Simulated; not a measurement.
# Pb2Cl2F2, a composed functional: a self-consistent calculation at fixed positions

Program: an electronic-structure code (development build), plane waves with its own PAW datasets. The cell is a known structure type with other elements put in, at an estimated volume, with no exact symmetry. It was generated, and needn't be a real material.

## Input

Lengths are in Å, energies in eV and positions fractional. Keys for the starting density, mixing and convergence are left out.

```yaml
crystal:
  lattice:
    - [4.12160823, 0.02771354, 0.02724029]
    - [0.02771354, 4.10137661, -0.03797692]
    - [0.04802019, -0.06694812, 7.23910569]
  atoms:
    - { symbol: Pb, position: [0.998114, 0.507655, 0.204658] }
    - { symbol: Pb, position: [0.503606, 0.013484, 0.800569] }
    - { symbol: Cl, position: [0.99357, 0.501373, 0.653536] }
    - { symbol: Cl, position: [0.508783, 0.011087, 0.352942] }
    - { symbol: F, position: [0.504179, 0.500928, 0.0096] }
    - { symbol: F, position: [0.996597, 0.998185, 0.00142] }
kpoints:
  mp_grid: { grid: [5, 5, 3], shift: [0.5, 0.5, 0.0] }
magnetization:
  spin_polarized: false
scf:
  occupations: { method: gaussian, width: 0.0634 }
  lower_state_search: "off"
hamiltonian:
  pseudopotentials: { kind: paw }
  xc: { exchange: pbe, correlation: vwn5 }
basis:
  ecutwfc: 420
```

## Result

- Free energy: -27845.5931 eV per cell, -4640.9322 eV per atom (its zero depends on the PAW datasets)
- Energy extrapolated to zero smearing: -27845.5931 eV per cell
- Valence electrons: 56
- k-points at the start of the run: 38
- Spin: not polarised

Electrons near each atom are the smooth valence density's integral over a sphere (radii in Å: Pb 1.40, Cl 1.28, F 0.96). The spheres may overlap, only waves up to 11 Å⁻¹ are summed, and the values aren't ionic charges.

| Atom | Electrons |
|---|---|
| Pb 1 | 11.75 |
| Pb 2 | 11.74 |
| Cl 3 | 6.25 |
| Cl 4 | 6.25 |
| F 5 | 6.72 |
| F 6 | 6.72 |

Long-wave Fourier components of the smooth valence density, as its integral over the cell times exp(-iG·r), in electrons:

| h k l | d, Å | Re | Im |
|---|---|---|---|
| 0 0 1 | 7.238 | 13.3 | -0.45 |
| 1 0 0 | 4.121 | 0.01 | 1.10 |
| 0 1 0 | 4.101 | -0.03 | -0.54 |
| 0 0 2 | 3.619 | -5.30 | -0.23 |
| 1 0 1 | 3.602 | -0.14 | -9.04 |
| 0 1 -1 | 3.597 | -0.68 | -9.58 |
| 1 0 -1 | 3.561 | -0.09 | 9.22 |
| 0 1 1 | 3.540 | 0.94 | 9.81 |
| 1 1 0 | 2.927 | -10.5 | 1.36 |
| 1 -1 0 | 2.887 | -10.2 | -1.14 |
| 0 1 -2 | 2.739 | -0.19 | -13.7 |
| 1 0 2 | 2.737 | -0.54 | -13.0 |
| 1 1 -1 | 2.717 | 10.1 | 0.48 |
| 1 1 1 | 2.710 | 9.96 | -0.23 |

This state isn't known to be the ground state.
